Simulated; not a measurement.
# ErIn, PBE: a self-consistent calculation at fixed positions

Program: an electronic-structure code (development build), plane waves with its own PAW datasets. The cell is a known structure type with other elements put in, then strained and with its atoms displaced. It was generated, and needn't be a real material.

## Input

Lengths are in Å, energies in eV and positions fractional. Keys for the starting density, mixing and convergence are left out.

```yaml
crystal:
  lattice:
    - [-0.003795, 3.041396, 3.031423]
    - [3.030805, 0.00618, 3.021448]
    - [3.03152, 3.032136, 0.005465]
  atoms:
    - { symbol: Er, position: [0.036098, 0.972889, 0.017736] }
    - { symbol: In, position: [0.494972, 0.484596, 0.50053] }
kpoints:
  mp_grid: { grid: [5, 5, 5], shift: [0.0, 0.0, 0.0] }
magnetization:
  spin_polarized: false
scf:
  occupations: { method: fermi_dirac }
  lower_state_search: "off"
hamiltonian:
  pseudopotentials: { kind: paw }
  xc: pbe
basis:
  ecutwfc: 420
```

## Result

- Free energy: -17683.9560 eV per cell, -8841.9780 eV per atom (its zero depends on the PAW datasets)
- Energy extrapolated to zero smearing: -17683.6815 eV per cell
- Valence electrons: 35
- k-points at the start of the run: 63
- Spin: not polarised

Electrons near each atom are the smooth valence density's integral over a sphere (radii in Å: Er 1.40, In 1.40). The spheres may overlap, only waves up to 11 Å⁻¹ are summed, and the values aren't ionic charges.

| Atom | Electrons |
|---|---|
| Er 1 | 20.03 |
| In 2 | 11.62 |

Long-wave Fourier components of the smooth valence density, as its integral over the cell times exp(-iG·r), in electrons:

| h k l | d, Å | Re | Im |
|---|---|---|---|
| 1 0 0 | 3.508 | 6.95 | -3.87 |
| 1 1 1 | 3.502 | 7.19 | -3.75 |
| 0 0 1 | 3.494 | 7.25 | -1.75 |
| 0 1 0 | 3.492 | 7.15 | 1.87 |
| 1 0 1 | 3.034 | 21.4 | -4.61 |
| 0 1 1 | 3.033 | 22.1 | 1.57 |
| 1 1 0 | 3.024 | 22.0 | 0.16 |
| 2 1 1 | 2.147 | 15.4 | -3.49 |
| 1 -1 0 | 2.146 | 15.5 | -4.66 |
| 1 1 2 | 2.144 | 15.9 | -2.45 |
| 1 0 -1 | 2.143 | 16.2 | -1.10 |
| 1 2 1 | 2.140 | 16.2 | 1.16 |
| 0 1 -1 | 2.136 | 15.8 | 3.61 |
| 2 0 1 | 1.832 | 3.73 | -5.21 |

This state isn't known to be the ground state.
